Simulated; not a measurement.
# Ti4Ge4Gd4, PBE: a self-consistent calculation at fixed positions

Program: an electronic-structure code (development build), plane waves with its own PAW datasets. The cell is strained, with displaced atoms. It was generated, and needn't be a real material.

## Input

Lengths are in Å, energies in eV and positions fractional. Keys for the starting density, mixing and convergence are left out.

```yaml
crystal:
  lattice:
    - [8.245459, -0.019495, 0.055975]
    - [-0.009747, 4.192689, 0.050919]
    - [4.175864, 0.086922, 7.877244]
  atoms:
    - { symbol: Ti, position: [0.378683, 0.254144, 0.997033] }
    - { symbol: Ti, position: [0.874449, 0.239948, 0.989347] }
    - { symbol: Ti, position: [0.130275, 0.759036, 0.00054] }
    - { symbol: Ti, position: [0.631982, 0.745691, 0.002535] }
    - { symbol: Ge, position: [0.010856, 0.247794, 0.224931] }
    - { symbol: Ge, position: [0.508043, 0.25376, 0.237881] }
    - { symbol: Ge, position: [0.488505, 0.718722, 0.761519] }
    - { symbol: Ge, position: [0.992148, 0.761267, 0.767738] }
    - { symbol: Gd, position: [0.28952, 0.262456, 0.643096] }
    - { symbol: Gd, position: [0.807935, 0.255481, 0.654217] }
    - { symbol: Gd, position: [0.202212, 0.776343, 0.342589] }
    - { symbol: Gd, position: [0.682551, 0.739321, 0.371204] }
kpoints:
  mp_grid: { grid: [3, 4, 3], shift: [0.5, 0.5, 0.5] }
magnetization:
  spin_polarized: false
scf:
  occupations: { method: fermi_dirac }
  lower_state_search: "off"
hamiltonian:
  pseudopotentials: { kind: paw }
  xc: pbe
basis:
  ecutwfc: 420
```

## Result

- Free energy: -64486.7812 eV per cell, -5373.8984 eV per atom (its zero depends on the PAW datasets)
- Energy extrapolated to zero smearing: -64484.9791 eV per cell
- Valence electrons: 176
- k-points at the start of the run: 18
- Spin: not polarised

Electrons near each atom are the smooth valence density's integral over a sphere (radii in Å: Ti 1.40, Ge 1.40, Gd 1.40). The spheres may overlap, only waves up to 11 Å⁻¹ are summed, and the values aren't ionic charges.

| Atom | Electrons |
|---|---|
| Ti 1 | 10.80 |
| Ti 2 | 10.82 |
| Ti 3 | 10.79 |
| Ti 4 | 10.80 |
| Ge 5 | 13.06 |
| Ge 6 | 13.09 |
| Ge 7 | 13.07 |
| Ge 8 | 13.15 |
| Gd 9 | 15.86 |
| Gd 10 | 15.84 |
| Gd 11 | 15.86 |
| Gd 12 | 15.84 |

Long-wave Fourier components of the smooth valence density, as its integral over the cell times exp(-iG·r), in electrons:

| h k l | d, Å | Re | Im |
|---|---|---|---|
| 0 0 1 | 7.847 | 9.93 | 1.60 |
| 1 0 1 | 7.340 | -0.01 | 2.73 |
| 1 0 0 | 7.258 | -0.21 | -1.51 |
| 1 0 2 | 4.445 | -3.98 | 0.29 |
| 1 0 -1 | 4.390 | 4.50 | -2.79 |
| 0 1 0 | 4.192 | -1.12 | -0.41 |
| 2 0 1 | 4.122 | -3.46 | 0.28 |
| 0 0 2 | 3.924 | -22.0 | 0.20 |
| 0 1 1 | 3.736 | -2.33 | -4.54 |
| 2 0 2 | 3.670 | -6.76 | -0.54 |
| 0 1 -1 | 3.660 | 4.00 | 2.34 |
| 1 -1 0 | 3.655 | 5.19 | 0.41 |
| 1 1 1 | 3.651 | 0.87 | 4.33 |
| 2 0 0 | 3.629 | 3.80 | -2.00 |

This state isn't known to be the ground state.
